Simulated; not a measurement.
# ZnBa2Ni4Mn2Sn2, a composed functional: a self-consistent calculation at fixed positions

Program: an electronic-structure code (development build), plane waves with its own PAW datasets. The cell is a stack of two films. It was generated, and needn't be a real material.

## Input

Lengths are in Å, energies in eV and positions fractional. Keys for the starting density, mixing and convergence are left out.

```yaml
crystal:
  lattice:
    - [4.190514, -0.120541, 0.049911]
    - [0.120541, -4.324452, -0.158944]
    - [0.166797, 0.531168, 14.425582]
  atoms:
    - { symbol: Zn, position: [0.042027, 0.55562, 0.252421] }
    - { symbol: Ba, position: [0.57225, 0.059015, 0.379109] }
    - { symbol: Ba, position: [0.54518, 0.079665, 0.139923] }
    - { symbol: Ni, position: [0.125649, 0.268658, 0.713939] }
    - { symbol: Ni, position: [0.639627, 0.809925, 0.915475] }
    - { symbol: Ni, position: [0.589335, 0.76625, 0.705039] }
    - { symbol: Ni, position: [0.146605, 0.255265, 0.913515] }
    - { symbol: Mn, position: [0.630894, 0.261742, 0.582801] }
    - { symbol: Mn, position: [0.164247, 0.788984, 0.824192] }
    - { symbol: Sn, position: [0.12019, 0.83198, 0.603244] }
    - { symbol: Sn, position: [0.633495, 0.299226, 0.813437] }
kpoints:
  mp_grid: { grid: [4, 4, 2], shift: [0.5, 0.0, 0.0] }
magnetization:
  spin_polarized: false
scf:
  occupations: { method: fermi_dirac, width: 0.071 }
  lower_state_search: "off"
hamiltonian:
  pseudopotentials: { kind: paw }
  xc:
    exchange: { pbe: { weight: 1.0, kappa: 0.587, mu: 0.2109 } }
    correlation: lyp
basis:
  ecutwfc: 420
```

## Result

- Free energy: -58303.7390 eV per cell, -5300.3399 eV per atom (its zero depends on the PAW datasets)
- Energy extrapolated to zero smearing: -58303.5392 eV per cell
- Valence electrons: 162
- k-points at the start of the run: 16
- Spin: not polarised

Electrons near each atom are the smooth valence density's integral over a sphere (radii in Å: Zn 1.40, Ba 1.40, Ni 1.38, Mn 1.40, Sn 1.40). The spheres may overlap, only waves up to 11 Å⁻¹ are summed, and the values aren't ionic charges.

| Atom | Electrons |
|---|---|
| Zn 1 | 11.13 |
| Ba 2 | 7.42 |
| Ba 3 | 7.37 |
| Ni 4 | 17.79 |
| Ni 5 | 17.52 |
| Ni 6 | 17.71 |
| Ni 7 | 17.54 |
| Mn 8 | 14.15 |
| Mn 9 | 14.55 |
| Sn 10 | 12.40 |
| Sn 11 | 12.59 |

Long-wave Fourier components of the smooth valence density, as its integral over the cell times exp(-iG·r), in electrons:

| h k l | d, Å | Re | Im |
|---|---|---|---|
| 0 0 1 | 14.393 | 8.85 | 68.2 |
| 0 0 2 | 7.196 | -32.3 | 9.93 |
| 0 0 3 | 4.798 | 0.91 | 28.6 |
| 0 1 0 | 4.310 | 9.89 | -3.56 |
| 0 1 -1 | 4.216 | 0.78 | -3.75 |
| 1 0 0 | 4.184 | -4.76 | -2.81 |
| 1 0 1 | 4.047 | 7.67 | -9.47 |
| 0 1 1 | 4.047 | 0.89 | 10.1 |
| 1 0 -1 | 3.990 | -3.15 | -0.01 |
| 0 1 -2 | 3.825 | 15.0 | -6.95 |
| 1 0 2 | 3.660 | -5.36 | 11.3 |
| 0 0 4 | 3.598 | -17.0 | 15.8 |
| 0 1 2 | 3.582 | 9.38 | -5.45 |
| 1 0 -2 | 3.576 | -12.2 | 5.97 |

This state isn't known to be the ground state.
